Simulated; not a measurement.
# P2Eu2Au2Pd3F9, PBE: a self-consistent calculation at fixed positions

Program: an electronic-structure code (development build), plane waves with its own PAW datasets. The cell is a stack of two films. It was generated, and needn't be a real material.

## Input

Lengths are in Å, energies in eV and positions fractional. Keys for the starting density, mixing and convergence are left out.

```yaml
crystal:
  lattice:
    - [4.70796, 0.026705, 0.033199]
    - [-2.377105, -4.075401, -0.020262]
    - [0.112647, 0.014349, 15.848559]
  atoms:
    - { symbol: P, position: [0.937799, 0.019996, 0.388297] }
    - { symbol: P, position: [0.582615, 0.335909, 0.162448] }
    - { symbol: Eu, position: [0.275142, 0.674879, 0.273562] }
    - { symbol: Eu, position: [0.282053, 0.687456, 0.058055] }
    - { symbol: Au, position: [0.898017, 0.973548, 0.160651] }
    - { symbol: Au, position: [0.582925, 0.34178, 0.377652] }
    - { symbol: Pd, position: [0.341962, 0.418787, 0.776177] }
    - { symbol: Pd, position: [0.024344, 0.776842, 0.605961] }
    - { symbol: Pd, position: [0.675615, 0.132973, 0.949722] }
    - { symbol: F, position: [0.040395, 0.106834, 0.520065] }
    - { symbol: F, position: [0.350809, 0.774149, 0.515495] }
    - { symbol: F, position: [0.691054, 0.438569, 0.521641] }
    - { symbol: F, position: [0.197007, 0.624393, 0.869588] }
    - { symbol: F, position: [0.70436, 0.59023, 0.855647] }
    - { symbol: F, position: [0.196345, 0.11261, 0.861498] }
    - { symbol: F, position: [0.529689, 0.296734, 0.69221] }
    - { symbol: F, position: [0.52724, 0.774668, 0.695114] }
    - { symbol: F, position: [0.016684, 0.253329, 0.690354] }
kpoints:
  mp_grid: { grid: [5, 5, 2], shift: [0.0, 0.5, 0.0] }
magnetization:
  spin_polarized: false
scf:
  occupations: { method: fermi_dirac }
  lower_state_search: "off"
hamiltonian:
  pseudopotentials: { kind: paw }
  xc: pbe
basis:
  ecutwfc: 420
```

## Result

- Free energy: -73512.6406 eV per cell, -4084.0356 eV per atom (its zero depends on the PAW datasets)
- Energy extrapolated to zero smearing: -73511.6875 eV per cell
- Valence electrons: 199
- k-points at the start of the run: 26
- Spin: not polarised

Electrons near each atom are the smooth valence density's integral over a sphere (radii in Å: P 1.39, Eu 1.40, Au 1.40, Pd 1.40, F 0.96). The spheres may overlap, only waves up to 11 Å⁻¹ are summed, and the values aren't ionic charges.

| Atom | Electrons |
|---|---|
| P 1 | 4.11 |
| P 2 | 4.35 |
| Eu 3 | 14.69 |
| Eu 4 | 14.77 |
| Au 5 | 17.85 |
| Au 6 | 17.72 |
| Pd 7 | 18.22 |
| Pd 8 | 16.78 |
| Pd 9 | 16.93 |
| F 10 | 6.58 |
| F 11 | 6.55 |
| F 12 | 6.59 |
| F 13 | 6.63 |
| F 14 | 6.65 |
| F 15 | 6.71 |
| F 16 | 6.69 |
| F 17 | 6.64 |
| F 18 | 6.66 |

Long-wave Fourier components of the smooth valence density, as its integral over the cell times exp(-iG·r), in electrons:

| h k l | d, Å | Re | Im |
|---|---|---|---|
| 0 0 1 | 15.847 | -0.43 | 13.6 |
| 0 0 2 | 7.924 | -8.49 | -2.82 |
| 0 0 3 | 5.282 | -4.56 | 4.13 |
| 1 -1 0 | 4.093 | 0.89 | 1.78 |
| 0 1 0 | 4.062 | -8.39 | 3.38 |
| 1 0 0 | 4.053 | -9.15 | -11.2 |
| 1 -1 1 | 3.976 | -9.75 | 40.4 |
| 0 0 4 | 3.962 | -11.9 | -0.95 |
| 1 -1 -1 | 3.951 | -14.5 | 14.6 |
| 1 0 1 | 3.937 | 5.03 | -4.50 |
| 0 1 -1 | 3.936 | -0.75 | 12.7 |
| 0 1 1 | 3.933 | 19.2 | -11.2 |
| 1 0 -1 | 3.916 | -13.6 | 0.86 |
| 1 -1 2 | 3.656 | -17.9 | -18.7 |

This state isn't known to be the ground state.
